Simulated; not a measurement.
# Ba4B4O12Mg2, PBEsol: a self-consistent calculation at fixed positions

Program: an electronic-structure code (development build), plane waves with its own PAW datasets. The cell is strained, with displaced atoms. It was generated, and needn't be a real material.

## Input

Lengths are in Å, energies in eV and positions fractional. Keys for the starting density, mixing and convergence are left out.

```yaml
crystal:
  lattice:
    - [5.374661, 3.102926, -5.539387]
    - [-2.687288, 4.65447, 8.7e-05]
    - [2.687313, 1.551609, 5.539452]
  atoms:
    - { symbol: Ba, position: [0.272528, 0.49556, 0.946038] }
    - { symbol: Ba, position: [0.792571, 0.997495, 0.470022] }
    - { symbol: Ba, position: [0.204857, 0.003786, 0.53084] }
    - { symbol: Ba, position: [0.721167, 0.509535, 0.031435] }
    - { symbol: B, position: [0.07479, 0.491318, 0.321715] }
    - { symbol: B, position: [0.58108, 0.985508, 0.832824] }
    - { symbol: B, position: [0.40571, 0.967027, 0.168721] }
    - { symbol: B, position: [0.910657, 0.506821, 0.676608] }
    - { symbol: O, position: [0.034543, 0.760864, 0.240883] }
    - { symbol: O, position: [0.516431, 0.199817, 0.753936] }
    - { symbol: O, position: [0.996823, 0.288525, 0.255427] }
    - { symbol: O, position: [0.492803, 0.783618, 0.740105] }
    - { symbol: O, position: [0.25234, 0.508978, 0.473599] }
    - { symbol: O, position: [0.740877, 0.000603, 0.972837] }
    - { symbol: O, position: [0.455343, 0.775118, 0.258848] }
    - { symbol: O, position: [0.976017, 0.248207, 0.756724] }
    - { symbol: O, position: [0.247929, 0.007755, 0.006701] }
    - { symbol: O, position: [0.754022, 0.492152, 0.499781] }
    - { symbol: O, position: [0.481241, 0.244456, 0.266412] }
    - { symbol: O, position: [0.974046, 0.725802, 0.752687] }
    - { symbol: Mg, position: [0.014619, 0.012864, 0.019791] }
    - { symbol: Mg, position: [0.486678, 0.534036, 0.51792] }
kpoints:
  mp_grid: { grid: [3, 4, 3], shift: [0.0, 0.5, 0.0] }
magnetization:
  spin_polarized: false
scf:
  occupations: { method: gaussian, width: 0.058 }
  lower_state_search: "off"
hamiltonian:
  pseudopotentials: { kind: paw }
  xc: pbesol
basis:
  ecutwfc: 420
```

## Result

- Free energy: -34642.3860 eV per cell, -1574.6539 eV per atom (its zero depends on the PAW datasets)
- Energy extrapolated to zero smearing: -34642.3860 eV per cell
- Valence electrons: 144
- k-points at the start of the run: 18
- Spin: not polarised

Electrons near each atom are the smooth valence density's integral over a sphere (radii in Å: Ba 1.40, B 1.15, O 0.95, Mg 1.40). The spheres may overlap, only waves up to 11 Å⁻¹ are summed, and the values aren't ionic charges.

| Atom | Electrons |
|---|---|
| Ba 1 | 7.42 |
| Ba 2 | 7.44 |
| Ba 3 | 7.46 |
| Ba 4 | 7.40 |
| B 5 | 4.54 |
| B 6 | 5.45 |
| B 7 | 4.96 |
| B 8 | 4.52 |
| O 9 | 5.77 |
| O 10 | 5.88 |
| O 11 | 5.93 |
| O 12 | 5.89 |
| O 13 | 5.73 |
| O 14 | 5.79 |
| O 15 | 6.02 |
| O 16 | 5.75 |
| O 17 | 5.78 |
| O 18 | 5.71 |
| O 19 | 5.62 |
| O 20 | 5.88 |
| Mg 21 | 9.74 |
| Mg 22 | 9.70 |

Long-wave Fourier components of the smooth valence density, as the integral over the cell of the density times exp(-iG·r), in electrons:

| h k l | d, Å | Re | Im |
|---|---|---|---|
| 1 0 0 | 8.122 | 1.64 | -2.94 |
| 0 0 1 | 6.199 | -0.76 | 0.75 |
| 1 0 -1 | 5.539 | 14.3 | 2.46 |
| 0 1 0 | 5.375 | 2.48 | 1.68 |
| 1 0 1 | 4.482 | 4.16 | -2.38 |
| 1 -1 0 | 4.482 | 6.56 | 2.11 |
| 1 1 0 | 4.482 | 11.7 | -3.33 |
| 0 1 1 | 4.061 | 18.8 | -1.07 |
| 2 0 0 | 4.061 | 18.5 | 3.99 |
| 0 1 -1 | 4.061 | 18.8 | -2.86 |
| 1 -1 -1 | 3.857 | 1.86 | -2.72 |
| 1 1 -1 | 3.857 | -1.01 | 3.08 |
| 2 0 -1 | 3.794 | -0.77 | -4.77 |
| 1 1 1 | 3.442 | -2.97 | -3.16 |

This state isn't known to be the ground state.
